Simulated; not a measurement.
# PAl, PBE: a self-consistent calculation at fixed positions

Program: an electronic-structure code (development build), plane waves with its own PAW datasets. The cell is a known structure type with other elements put in, at an estimated volume. It was generated, and needn't be a real material.

## Input

Lengths are in Å, energies in eV and positions fractional. Keys for the starting density, mixing and convergence are left out.

```yaml
crystal:
  lattice:
    - [0.0, 2.570113, 2.570113]
    - [2.570113, 0.0, 2.570113]
    - [2.570113, 2.570113, 0.0]
  atoms:
    - { symbol: P, position: [0.5, 0.5, 0.5] }
    - { symbol: Al, position: [0.0, 0.0, 0.0] }
kpoints:
  mp_grid: { grid: [6, 6, 6], shift: [0.0, 0.0, 0.0] }
magnetization:
  spin_polarized: false
scf:
  occupations: { method: fermi_dirac, width: 0.0507 }
  lower_state_search: "off"
hamiltonian:
  pseudopotentials: { kind: paw }
  xc: pbe
basis:
  ecutwfc: 420
```

## Result

- Free energy: -1293.8200 eV per cell, -646.9100 eV per atom (its zero depends on the PAW datasets)
- Energy extrapolated to zero smearing: -1293.8130 eV per cell
- Valence electrons: 8
- k-points at the start of the run: 16
- Spin: not polarised

Electrons near each atom are the smooth valence density's integral over a sphere (radii in Å: P 1.39, Al 1.40). The spheres may overlap, only waves up to 11 Å⁻¹ are summed, and the values aren't ionic charges.

| Atom | Electrons |
|---|---|
| P 1 | 4.63 |
| Al 2 | 2.07 |

Long-wave Fourier components of the smooth valence density, as its integral over the cell times exp(-iG·r), in electrons:

| h k l | d, Å | Re | Im |
|---|---|---|---|
| 0 0 1 | 2.968 | -1.34 | 0.00 |
| 0 1 0 | 2.968 | -1.34 | 0.00 |
| 1 0 0 | 2.968 | -1.34 | 0.00 |
| 1 1 1 | 2.968 | -1.34 | 0.00 |
| 0 1 1 | 2.570 | 1.32 | 0.00 |
| 1 0 1 | 2.570 | 1.32 | 0.00 |
| 1 1 0 | 2.570 | 1.32 | 0.00 |
| 0 1 -1 | 1.817 | -0.10 | 0.00 |
| 1 0 -1 | 1.817 | -0.10 | 0.00 |
| 1 1 2 | 1.817 | -0.10 | 0.00 |
| 1 2 1 | 1.817 | -0.10 | 0.00 |
| 1 -1 0 | 1.817 | -0.10 | 0.00 |
| 2 1 1 | 1.817 | -0.10 | 0.00 |
| 0 1 2 | 1.550 | 0.06 | 0.00 |

This state isn't known to be the ground state.
